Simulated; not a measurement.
# Pb5YZr3Sn3Pd3, PBE: a self-consistent calculation at fixed positions

Program: an electronic-structure code (development build), plane waves with its own PAW datasets. The cell is a stack of two films. It was generated, and needn't be a real material.

## Input

Lengths are in Å, energies in eV and positions fractional. Keys for the starting density, mixing and convergence are left out.

```yaml
crystal:
  lattice:
    - [4.795425, 0.006035, 0.032396]
    - [0.007875, 6.387769, 0.049962]
    - [0.085274, 0.100786, 12.78242]
  atoms:
    - { symbol: Pb, position: [0.877997, 0.767542, 0.420019] }
    - { symbol: Pb, position: [0.87631, 0.776476, 0.114955] }
    - { symbol: Pb, position: [0.377446, 0.529512, 0.037191] }
    - { symbol: Pb, position: [0.375032, 0.77226, 0.26866] }
    - { symbol: Pb, position: [0.374927, 0.018844, 0.037139] }
    - { symbol: "Y", position: [0.873222, 0.267786, 0.265414] }
    - { symbol: Zr, position: [0.104365, 0.414127, 0.553996] }
    - { symbol: Zr, position: [0.615858, 0.912368, 0.720415] }
    - { symbol: Zr, position: [0.103631, 0.410347, 0.881871] }
    - { symbol: Sn, position: [0.608945, 0.655725, 0.556841] }
    - { symbol: Sn, position: [0.104715, 0.157762, 0.715818] }
    - { symbol: Sn, position: [0.601322, 0.657386, 0.883026] }
    - { symbol: Pd, position: [0.109116, 0.908558, 0.555978] }
    - { symbol: Pd, position: [0.603748, 0.405471, 0.717536] }
    - { symbol: Pd, position: [0.100867, 0.905951, 0.885576] }
kpoints:
  mp_grid: { grid: [4, 3, 2], shift: [0.0, 0.0, 0.5] }
magnetization:
  spin_polarized: false
scf:
  occupations: { method: fermi_dirac }
  lower_state_search: "off"
hamiltonian:
  pseudopotentials: { kind: paw }
  xc: pbe
basis:
  ecutwfc: 420
```

## Result

- Free energy: -114913.7445 eV per cell, -7660.9163 eV per atom (its zero depends on the PAW datasets)
- Energy extrapolated to zero smearing: -114913.5446 eV per cell
- Valence electrons: 213
- k-points at the start of the run: 12
- Spin: not polarised

Electrons near each atom are the smooth valence density's integral over a sphere (radii in Å: Pb 1.40, Y 1.40, Zr 1.40, Sn 1.40, Pd 1.40). The spheres may overlap, only waves up to 11 Å⁻¹ are summed, and the values aren't ionic charges.

| Atom | Electrons |
|---|---|
| Pb 1 | 12.65 |
| Pb 2 | 12.15 |
| Pb 3 | 12.52 |
| Pb 4 | 12.04 |
| Pb 5 | 12.20 |
| Y 6 | 8.62 |
| Zr 7 | 10.01 |
| Zr 8 | 10.09 |
| Zr 9 | 10.18 |
| Sn 10 | 12.93 |
| Sn 11 | 12.73 |
| Sn 12 | 12.84 |
| Pd 13 | 17.58 |
| Pd 14 | 17.35 |
| Pd 15 | 17.42 |

Long-wave Fourier components of the smooth valence density, as its integral over the cell times exp(-iG·r), in electrons:

| h k l | d, Å | Re | Im |
|---|---|---|---|
| 0 0 1 | 12.780 | 5.02 | 39.3 |
| 0 0 2 | 6.390 | 7.15 | -9.72 |
| 0 1 0 | 6.387 | 2.46 | 41.0 |
| 0 1 1 | 5.750 | 16.5 | -3.46 |
| 0 1 -1 | 5.678 | -15.1 | 1.92 |
| 1 0 0 | 4.795 | 8.43 | -9.52 |
| 0 1 2 | 4.553 | -9.72 | 26.2 |
| 1 0 1 | 4.509 | -12.5 | -16.9 |
| 0 1 -2 | 4.482 | 8.17 | 28.3 |
| 1 0 -1 | 4.470 | -17.3 | -11.9 |
| 0 0 3 | 4.260 | -2.16 | 13.4 |
| 1 0 2 | 3.860 | 11.6 | -7.72 |
| 1 1 0 | 3.839 | 15.5 | -27.4 |
| 1 -1 0 | 3.830 | 35.3 | -9.77 |

This state isn't known to be the ground state.
